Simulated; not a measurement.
# DyBrBi2O4, r2SCAN +U: a self-consistent calculation at fixed positions

Program: an electronic-structure code (development build), plane waves with its own PAW datasets. The cell matches entry 1526520 of the Crystallography Open Database, at 1.007 times its volume per atom.

## Input

Lengths are in Å, energies in eV and positions fractional. Keys for the starting density, mixing and convergence are left out.

```yaml
crystal:
  lattice:
    - [3.88374, 0.0, 0.0]
    - [0.0, 3.88374, 0.0]
    - [0.0, 0.0, 9.170876]
  atoms:
    - { symbol: Dy, position: [0.0, 0.0, 0.0], spin: 5.0 }
    - { symbol: Br, position: [0.0, 0.0, 0.5] }
    - { symbol: Bi, position: [0.5, 0.5, 0.7277] }
    - { symbol: Bi, position: [0.5, 0.5, 0.2723] }
    - { symbol: O, position: [0.5, 0.0, 0.85] }
    - { symbol: O, position: [0.0, 0.5, 0.85] }
    - { symbol: O, position: [0.5, 0.0, 0.15] }
    - { symbol: O, position: [0.0, 0.5, 0.15] }
kpoints:
  mp_grid: { grid: [5, 5, 2], shift: [0.0, 0.0, 0.0] }
magnetization:
  spin_polarized: true
scf:
  occupations: { method: fermi_dirac }
hamiltonian:
  pseudopotentials: { kind: paw }
  xc: r2scan
  hubbard:
    sites: [{ species: Dy, l: f, u_eff: 2.75 }]
    projectors: all-electron-ortho-atomic
basis:
  ecutwfc: 500
```

## Result

- Free energy: -40513.9784 eV per cell, -5064.2473 eV per atom (its zero depends on the PAW datasets)
- Energy extrapolated to zero smearing: -40513.9784 eV per cell
- Valence electrons: 81
- k-points at the start of the run: 26 (the crystal's symmetry wasn't imposed)
- Spin: collinear
- Total spin moment of the cell: about 5.0 μB

Electrons near each atom are the smooth valence density's integral over a sphere (radii in Å: Dy 1.40, Br 1.40, Bi 1.40, O 0.95). The spheres may overlap, only waves up to 11 Å⁻¹ are summed, and the values aren't ionic charges. The spin moments are the program's own, from other spheres that don't overlap.

| Atom | Electrons | Spin moment, μB |
|---|---|---|
| Dy 1 | 17.75 | 4.95 |
| Br 2 | 6.11 | 0.00 |
| Bi 3 | 12.70 | 0.00 |
| Bi 4 | 12.70 | 0.00 |
| O 5 | 5.73 | 0.00 |
| O 6 | 5.73 | 0.00 |
| O 7 | 5.73 | 0.00 |
| O 8 | 5.73 | 0.00 |

Eigenvalues of the Hubbard occupation matrices (spin up; spin down):

- Dy 1 4f: 0.99 0.99 0.99 0.99 0.99 1.00 1.00; 0.01 0.01 0.01 0.01 0.04 1.00 1.00

Long-wave Fourier components of the smooth valence density, as its integral over the cell times exp(-iG·r), in electrons:

| h k l | d, Å | Re | Im |
|---|---|---|---|
| 0 0 1 | 9.171 | 22.2 | 0.00 |
| 0 0 2 | 4.585 | -6.93 | 0.00 |
| 0 1 0 | 3.884 | -0.63 | 0.00 |
| 1 0 0 | 3.884 | -0.63 | 0.00 |
| 0 1 1 | 3.576 | 12.9 | 0.00 |
| 0 1 -1 | 3.576 | 12.9 | 0.00 |
| 1 0 1 | 3.576 | 12.9 | 0.00 |
| 1 0 -1 | 3.576 | 12.9 | 0.00 |
| 0 0 3 | 3.057 | -1.24 | 0.00 |
| 0 1 2 | 2.964 | 30.1 | 0.00 |
| 0 1 -2 | 2.964 | 30.1 | 0.00 |
| 1 0 2 | 2.964 | 30.1 | 0.00 |
| 1 0 -2 | 2.964 | 30.1 | 0.00 |
| 1 1 0 | 2.746 | 11.2 | 0.00 |

This state isn't known to be the ground state. An open f shell has many self-consistent states, and a run often ends in a higher one.
